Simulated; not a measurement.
# SrGeO3, PBE: a self-consistent calculation at fixed positions

Program: an electronic-structure code (development build), plane waves with its own PAW datasets. The cell is a slab in vacuum. It was generated, and needn't be a real material.

## Input

Lengths are in Å, energies in eV and positions fractional. Keys for the starting density, mixing and convergence are left out.

```yaml
crystal:
  lattice:
    - [3.891582, 0.0, 0.0]
    - [-0.067817, 3.776815, 0.0]
    - [0.0, 0.0, 17.23990746]
  atoms:
    - { symbol: Sr, position: [0.983258, 0.95993, 0.44159757] }
    - { symbol: Ge, position: [0.442675, 0.446959, 0.55660831] }
    - { symbol: O, position: [0.464231, 0.504986, 0.44213196] }
    - { symbol: O, position: [0.937502, 0.465479, 0.55545821] }
    - { symbol: O, position: [0.45253, 0.981148, 0.55840244] }
kpoints:
  mp_grid: { grid: [5, 5, 1], shift: [0.0, 0.0, 0.0] }
magnetization:
  spin_polarized: false
scf:
  occupations: { method: fermi_dirac }
hamiltonian:
  pseudopotentials: { kind: paw }
  xc: pbe
basis:
  ecutwfc: 420
```

## Result

- Free energy: -9542.7473 eV per cell, -1908.5495 eV per atom (its zero depends on the PAW datasets)
- Energy extrapolated to zero smearing: -9542.7388 eV per cell
- Valence electrons: 42
- k-points at the start of the run: 13
- Spin: not polarised

Electrons near each atom are the smooth valence density's integral over a sphere (radii in Å: Sr 1.40, Ge 1.40, O 0.95). The spheres may overlap, only waves up to 11 Å⁻¹ are summed, and the values aren't ionic charges.

| Atom | Electrons |
|---|---|
| Sr 1 | 8.02 |
| Ge 2 | 13.83 |
| O 3 | 5.61 |
| O 4 | 5.65 |
| O 5 | 5.72 |

Long-wave Fourier components of the smooth valence density, as its integral over the cell times exp(-iG·r), in electrons:

| h k l | d, Å | Re | Im |
|---|---|---|---|
| 0 0 1 | 17.240 | -38.7 | 3.47 |
| 0 0 2 | 8.620 | 29.8 | -6.47 |
| 0 0 3 | 5.747 | -17.5 | 8.59 |
| 0 0 4 | 4.310 | 4.43 | -9.57 |
| 1 0 0 | 3.891 | -9.22 | -3.82 |
| 1 0 1 | 3.796 | 9.52 | -0.19 |
| 1 0 -1 | 3.796 | 7.65 | 7.28 |
| 0 1 0 | 3.777 | -9.31 | -2.32 |
| 0 1 1 | 3.689 | 10.6 | -1.17 |
| 0 1 -1 | 3.689 | 6.83 | 5.53 |
| 1 0 2 | 3.546 | -8.49 | 3.99 |
| 1 0 -2 | 3.546 | -5.07 | -9.52 |
| 0 1 2 | 3.459 | -10.5 | 4.33 |
| 0 1 -2 | 3.459 | -3.63 | -7.89 |

This state isn't known to be the ground state.
